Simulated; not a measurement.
# AgRu2Ge2, PBE with spin-orbit coupling: a self-consistent calculation at fixed positions

Program: an electronic-structure code (development build), plane waves with its own PAW datasets. The cell is a known structure type with other elements put in, at an estimated volume. It was generated, and needn't be a real material.

## Input

Lengths are in Å, energies in eV and positions fractional. Keys for the starting density, mixing and convergence are left out.

```yaml
crystal:
  lattice:
    - [0.0, 4.050274, 0.0]
    - [4.050274, 0.0, 0.0]
    - [2.025137, 2.025137, -4.715094]
  atoms:
    - { symbol: Ag, position: [0.0, 0.0, 0.0] }
    - { symbol: Ru, position: [0.75, 0.25, 0.5], spin: 2, spin_axis: [0.36709, 0.36709, -0.85469] }
    - { symbol: Ru, position: [0.25, 0.75, 0.5], spin: 2, spin_axis: [0.36709, 0.36709, -0.85469] }
    - { symbol: Ge, position: [0.371, 0.371, 0.258] }
    - { symbol: Ge, position: [0.629, 0.629, 0.742] }
kpoints:
  mp_grid: { grid: [5, 5, 4], shift: [0.0, 0.0, 0.0] }
magnetization:
  noncollinear: true
  spin_orbit: true
scf:
  occupations: { method: fermi_dirac, width: 0.0255 }
hamiltonian:
  pseudopotentials: { kind: paw_fr }
  xc: pbe
basis:
  ecutwfc: 420
```

## Result

- Free energy: -27942.5574 eV per cell, -5588.5115 eV per atom (its zero depends on the PAW datasets)
- Energy extrapolated to zero smearing: -27942.5517 eV per cell
- Valence electrons: 79
- k-points at the start of the run: 33
- Spin: spinor wavefunctions
- Total spin moment of the cell: about (0.1, 0.1, -0.2) μB

Electrons near each atom are the smooth valence density's integral over a sphere (radii in Å: Ag 1.40, Ru 1.40, Ge 1.40). The spheres may overlap, only waves up to 11 Å⁻¹ are summed, and the values aren't ionic charges. The spin moments are the program's own, under a smooth weight round each atom that overlaps its neighbours', so an atom can show some of a neighbour's spin and they needn't add up to the total.

| Atom | Electrons | Spin moment (x, y, z), μB |
|---|---|---|
| Ag 1 | 18.01 | 0.00, 0.00, 0.00 |
| Ru 2 | 15.53 | 0.03, 0.03, -0.07 |
| Ru 3 | 15.53 | 0.03, 0.03, -0.07 |
| Ge 4 | 13.81 | 0.00, 0.00, -0.01 |
| Ge 5 | 13.81 | 0.00, 0.00, -0.01 |

Long-wave Fourier components of the smooth valence density, as its integral over the cell times exp(-iG·r), in electrons:

| h k l | d, Å | Re | Im |
|---|---|---|---|
| 0 0 1 | 4.715 | -11.1 | 0.00 |
| 0 1 0 | 3.721 | -0.47 | 0.00 |
| 0 1 1 | 3.721 | -0.47 | 0.00 |
| 1 0 0 | 3.721 | -0.47 | 0.00 |
| 1 0 1 | 3.721 | -0.47 | 0.00 |
| 1 1 1 | 2.864 | 12.4 | 0.00 |
| 1 -1 0 | 2.864 | 12.4 | 0.00 |
| 0 1 2 | 2.483 | 23.9 | 0.00 |
| 0 1 -1 | 2.483 | 23.9 | 0.00 |
| 1 0 2 | 2.483 | 23.9 | 0.00 |
| 1 0 -1 | 2.483 | 23.9 | 0.00 |
| 1 1 0 | 2.448 | 25.3 | 0.00 |
| 1 1 2 | 2.448 | 25.3 | 0.00 |
| 1 -1 1 | 2.448 | 25.3 | 0.00 |

This state isn't known to be the ground state.
